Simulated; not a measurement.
# TeK3O8C, r2SCAN: a self-consistent calculation at fixed positions

Program: an electronic-structure code (development build), plane waves with its own PAW datasets. The cell is a known structure type with other elements put in, at an estimated volume. It was generated, and needn't be a real material.

## Input

Lengths are in Å, energies in eV and positions fractional. Keys for the starting density, mixing and convergence are left out.

```yaml
crystal:
  lattice:
    - [4.719281, 4.875017, 0.0]
    - [4.719281, -4.875017, 0.0]
    - [3.189709, 0.0, -4.932425]
  atoms:
    - { symbol: Te, position: [0.41528, 0.41528, 0.79619] }
    - { symbol: K, position: [0.0055, 0.0055, 0.7153] }
    - { symbol: K, position: [0.77035, 0.33365, 0.15714] }
    - { symbol: K, position: [0.33365, 0.77035, 0.15714] }
    - { symbol: O, position: [0.3083, 0.3083, 0.1407] }
    - { symbol: O, position: [0.6639, 0.6639, 0.7278] }
    - { symbol: O, position: [0.6616, 0.6616, 0.3377] }
    - { symbol: O, position: [0.9232, 0.9232, 0.304] }
    - { symbol: O, position: [0.4437, 0.1649, 0.7023] }
    - { symbol: O, position: [0.1649, 0.4437, 0.7023] }
    - { symbol: O, position: [0.6468, 0.232, 0.7336] }
    - { symbol: O, position: [0.232, 0.6468, 0.7336] }
    - { symbol: C, position: [0.7554, 0.7554, 0.446] }
kpoints:
  mp_grid: { grid: [3, 3, 4], shift: [0.0, 0.0, 0.5] }
magnetization:
  spin_polarized: false
scf:
  occupations: { method: fermi_dirac }
  lower_state_search: "off"
hamiltonian:
  pseudopotentials: { kind: paw }
  xc: r2scan
basis:
  ecutwfc: 500
```

## Result

- Free energy: -16415.6503 eV per cell, -1262.7423 eV per atom (its zero depends on the PAW datasets)
- Energy extrapolated to zero smearing: -16415.5862 eV per cell
- Valence electrons: 95
- k-points at the start of the run: 12
- Spin: not polarised

Electrons near each atom are the smooth valence density's integral over a sphere (radii in Å: Te 1.40, K 1.40, O 0.95, C 1.06). The spheres may overlap, only waves up to 11 Å⁻¹ are summed, and the values aren't ionic charges.

| Atom | Electrons |
|---|---|
| Te 1 | 15.35 |
| K 2 | 7.79 |
| K 3 | 7.81 |
| K 4 | 7.81 |
| O 5 | 5.85 |
| O 6 | 5.85 |
| O 7 | 5.87 |
| O 8 | 5.85 |
| O 9 | 5.69 |
| O 10 | 5.69 |
| O 11 | 5.65 |
| O 12 | 5.65 |
| C 13 | 5.23 |

Long-wave Fourier components of the smooth valence density, as its integral over the cell times exp(-iG·r), in electrons:

| h k l | d, Å | Re | Im |
|---|---|---|---|
| 0 1 0 | 6.150 | -14.9 | -3.83 |
| 1 0 0 | 6.150 | -14.9 | -3.83 |
| 0 1 1 | 5.015 | 6.90 | -18.9 |
| 1 0 1 | 5.015 | 6.90 | -18.9 |
| 0 0 1 | 4.932 | 0.61 | 18.4 |
| 1 -1 0 | 4.875 | 20.2 | 0.00 |
| 1 1 1 | 4.508 | -14.0 | 3.40 |
| 1 1 0 | 3.963 | 12.7 | 13.9 |
| 1 -1 1 | 3.467 | -6.59 | 5.63 |
| 1 -1 -1 | 3.467 | -6.59 | -5.63 |
| 0 2 1 | 3.310 | 6.69 | 22.8 |
| 2 0 1 | 3.310 | 6.69 | 22.8 |
| 0 1 -1 | 3.239 | -15.0 | 0.76 |
| 1 0 -1 | 3.239 | -15.0 | 0.76 |

This state isn't known to be the ground state.
